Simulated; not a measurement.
# HSnSrGa, r2SCAN: a self-consistent calculation at fixed positions

Program: an electronic-structure code (development build), plane waves with its own PAW datasets. The cell is a known structure type with other elements put in, then strained and with its atoms displaced. It was generated, and needn't be a real material.

## Input

Lengths are in Å, energies in eV and positions fractional. Keys for the starting density, mixing and convergence are left out.

```yaml
crystal:
  lattice:
    - [2.07143, 3.742928, 0.015701]
    - [-2.178512, 3.804752, -0.01211]
    - [0.032852, 0.002449, 5.085355]
  atoms:
    - { symbol: H, position: [0.686338, 0.657872, 0.948413] }
    - { symbol: Sn, position: [0.333671, 0.310235, 0.450343] }
    - { symbol: Sr, position: [0.925409, 0.067455, 0.021729] }
    - { symbol: Ga, position: [0.590273, 0.735185, 0.534383] }
kpoints:
  mp_grid: { grid: [5, 5, 4], shift: [0.5, 0.5, 0.5] }
magnetization:
  spin_polarized: false
scf:
  occupations: { method: fermi_dirac }
  lower_state_search: "off"
hamiltonian:
  pseudopotentials: { kind: paw }
  xc: r2scan
basis:
  ecutwfc: 500
```

## Result

- Free energy: -13400.6753 eV per cell, -3350.1688 eV per atom (its zero depends on the PAW datasets)
- Energy extrapolated to zero smearing: -13400.6730 eV per cell
- Valence electrons: 38
- k-points at the start of the run: 50
- Spin: not polarised

Electrons near each atom are the smooth valence density's integral over a sphere (radii in Å: H 0.66, Sn 1.40, Sr 1.40, Ga 1.40). The spheres may overlap, only waves up to 11 Å⁻¹ are summed, and the values aren't ionic charges.

| Atom | Electrons |
|---|---|
| H 1 | 0.64 |
| Sn 2 | 12.66 |
| Sr 3 | 8.06 |
| Ga 4 | 12.33 |

Long-wave Fourier components of the smooth valence density, as its integral over the cell times exp(-iG·r), in electrons:

| h k l | d, Å | Re | Im |
|---|---|---|---|
| 0 0 1 | 5.085 | -13.7 | -1.79 |
| 1 1 0 | 3.773 | -5.40 | -1.79 |
| 0 1 0 | 3.748 | 0.21 | -0.66 |
| 1 0 0 | 3.657 | -8.55 | 0.44 |
| 0 1 -1 | 3.033 | 12.4 | -2.93 |
| 1 1 1 | 3.032 | 17.1 | 1.29 |
| 1 1 -1 | 3.028 | 9.15 | 1.44 |
| 0 1 1 | 3.002 | 2.71 | -2.80 |
| 1 0 1 | 2.986 | 12.0 | 3.67 |
| 1 0 -1 | 2.953 | 18.1 | 5.60 |
| 0 0 2 | 2.542 | 17.2 | -0.01 |
| 1 2 0 | 2.192 | 15.6 | -2.14 |
| 2 1 0 | 2.138 | 14.7 | 5.68 |
| 1 -1 0 | 2.124 | 12.1 | 6.82 |

This state isn't known to be the ground state.
